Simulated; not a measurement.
# Ni3O9, r2SCAN: a self-consistent calculation at fixed positions

Program: an electronic-structure code (development build), plane waves with its own PAW datasets. The cell is a known structure type with other elements put in, then strained and with its atoms displaced. It was generated, and needn't be a real material.

## Input

Lengths are in Å, energies in eV and positions fractional. Keys for the starting density, mixing and convergence are left out.

```yaml
crystal:
  lattice:
    - [2.230778, 3.862299, -0.000504]
    - [-2.229791, 3.861729, -3.2e-05]
    - [-0.000658, -0.000431, 6.222649]
  atoms:
    - { symbol: Ni, position: [0.993158, 0.030732, 0.972481] }
    - { symbol: Ni, position: [0.315031, 0.370367, 0.665855] }
    - { symbol: Ni, position: [0.680953, 0.692082, 0.333025] }
    - { symbol: O, position: [0.637758, 0.023306, 0.514822] }
    - { symbol: O, position: [0.346797, 0.668579, 0.495021] }
    - { symbol: O, position: [0.983636, 0.307532, 0.503891] }
    - { symbol: O, position: [0.146535, 0.659865, 0.165005] }
    - { symbol: O, position: [0.167368, 0.182257, 0.18727] }
    - { symbol: O, position: [0.694747, 0.118423, 0.179355] }
    - { symbol: O, position: [0.818352, 0.388278, 0.815957] }
    - { symbol: O, position: [0.356005, 0.877196, 0.820706] }
    - { symbol: O, position: [0.841197, 0.843617, 0.829292] }
kpoints:
  mp_grid: { grid: [5, 5, 3], shift: [0.0, 0.0, 0.5] }
magnetization:
  spin_polarized: false
scf:
  occupations: { method: fermi_dirac }
  lower_state_search: "off"
hamiltonian:
  pseudopotentials: { kind: paw }
  xc: r2scan
basis:
  ecutwfc: 500
```

## Result

- Free energy: -22622.1712 eV per cell, -1885.1809 eV per atom (its zero depends on the PAW datasets)
- Energy extrapolated to zero smearing: -22621.9777 eV per cell
- Valence electrons: 108
- k-points at the start of the run: 38
- Spin: not polarised

Electrons near each atom are the smooth valence density's integral over a sphere (radii in Å: Ni 1.38, O 0.95). The spheres may overlap, only waves up to 11 Å⁻¹ are summed, and the values aren't ionic charges.

| Atom | Electrons |
|---|---|
| Ni 1 | 21.12 |
| Ni 2 | 18.31 |
| Ni 3 | 18.14 |
| O 4 | 5.55 |
| O 5 | 5.52 |
| O 6 | 5.41 |
| O 7 | 5.39 |
| O 8 | 5.41 |
| O 9 | 5.49 |
| O 10 | 5.52 |
| O 11 | 5.53 |
| O 12 | 5.63 |

Long-wave Fourier components of the smooth valence density, as its integral over the cell times exp(-iG·r), in electrons:

| h k l | d, Å | Re | Im |
|---|---|---|---|
| 0 0 1 | 6.223 | -2.38 | 3.32 |
| 1 0 0 | 3.863 | 6.94 | 1.86 |
| 0 1 0 | 3.862 | 5.42 | -0.07 |
| 1 1 0 | 3.862 | 0.13 | -0.19 |
| 1 0 -1 | 3.283 | 8.17 | 0.09 |
| 0 1 1 | 3.282 | 36.0 | -3.85 |
| 1 0 1 | 3.282 | 37.3 | 1.92 |
| 1 1 -1 | 3.282 | 31.5 | -6.85 |
| 0 1 -1 | 3.281 | 8.30 | -0.24 |
| 1 1 1 | 3.281 | 9.47 | 3.37 |
| 0 0 2 | 3.111 | -3.62 | 3.80 |
| 1 0 -2 | 2.424 | 36.4 | -2.90 |
| 0 1 2 | 2.423 | -6.47 | 3.49 |
| 1 1 -2 | 2.423 | -5.94 | -3.07 |

This state isn't known to be the ground state.
